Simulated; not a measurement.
# Ru4La2, PBE0: a self-consistent calculation at fixed positions

Program: an electronic-structure code (development build), plane waves with its own PAW datasets. The cell is strained, with displaced atoms. It was generated, and needn't be a real material.

## Input

Lengths are in Å, energies in eV and positions fractional. Keys for the starting density, mixing and convergence are left out.

```yaml
crystal:
  lattice:
    - [-0.046381, 4.024555, 3.896566]
    - [3.764479, 0.055445, 3.79474]
    - [3.854353, 4.012604, -0.034429]
  atoms:
    - { symbol: Ru, position: [0.66241, 0.615975, 0.620446] }
    - { symbol: Ru, position: [0.159152, 0.556445, 0.638548] }
    - { symbol: Ru, position: [0.642373, 0.654512, 0.081851] }
    - { symbol: Ru, position: [0.603618, 0.099299, 0.628892] }
    - { symbol: La, position: [0.016866, 0.978573, 0.970666] }
    - { symbol: La, position: [0.201334, 0.244795, 0.253524] }
kpoints:
  mp_grid: { grid: [2, 3, 2], shift: [0, 0, 0] }
magnetization:
  spin_polarized: false
scf:
  occupations: { method: fermi_dirac }
hamiltonian:
  pseudopotentials: { kind: paw }
  xc: pbe0
basis:
  ecutwfc: 420
```

## Result

The hybrid ran on the mesh above. Its free energy and density were then corrected to a 4×4×4 mesh, by adding the change that a PBE run showed between the two meshes.

- Free energy: -36025.8807 eV per cell, -6004.3135 eV per atom (its zero depends on the PAW datasets)
- Valence electrons: 86
- k-points at the start of the run: 8
- Spin: not polarised

Electrons near each atom are the smooth valence density's integral over a sphere (radii in Å: Ru 1.40, La 1.40). The spheres may overlap, only waves up to 11 Å⁻¹ are summed, and the values aren't ionic charges.

| Atom | Electrons |
|---|---|
| Ru 1 | 15.22 |
| Ru 2 | 15.22 |
| Ru 3 | 15.21 |
| Ru 4 | 15.30 |
| La 5 | 8.33 |
| La 6 | 8.31 |

Long-wave Fourier components of the smooth valence density, as its integral over the cell times exp(-iG·r), in electrons:

| h k l | d, Å | Re | Im |
|---|---|---|---|
| 1 0 0 | 4.559 | -9.04 | 10.6 |
| 0 0 1 | 4.541 | -8.57 | 15.9 |
| 1 1 1 | 4.482 | -8.41 | -14.5 |
| 0 1 0 | 4.400 | -11.3 | 10.0 |
| 1 0 1 | 3.990 | 0.69 | -1.50 |
| 1 1 0 | 3.861 | -11.1 | -1.84 |
| 0 1 1 | 3.831 | 2.09 | 2.27 |
| 2 1 1 | 2.799 | 6.02 | 8.97 |
| 1 1 2 | 2.780 | 6.33 | 3.78 |
| 1 0 -1 | 2.769 | 6.61 | 3.76 |
| 0 1 -1 | 2.751 | 6.48 | 6.92 |
| 1 -1 0 | 2.748 | 7.71 | 3.87 |
| 1 2 1 | 2.672 | 5.09 | 2.18 |
| 2 0 1 | 2.402 | 14.4 | 7.39 |

This state isn't known to be the ground state.
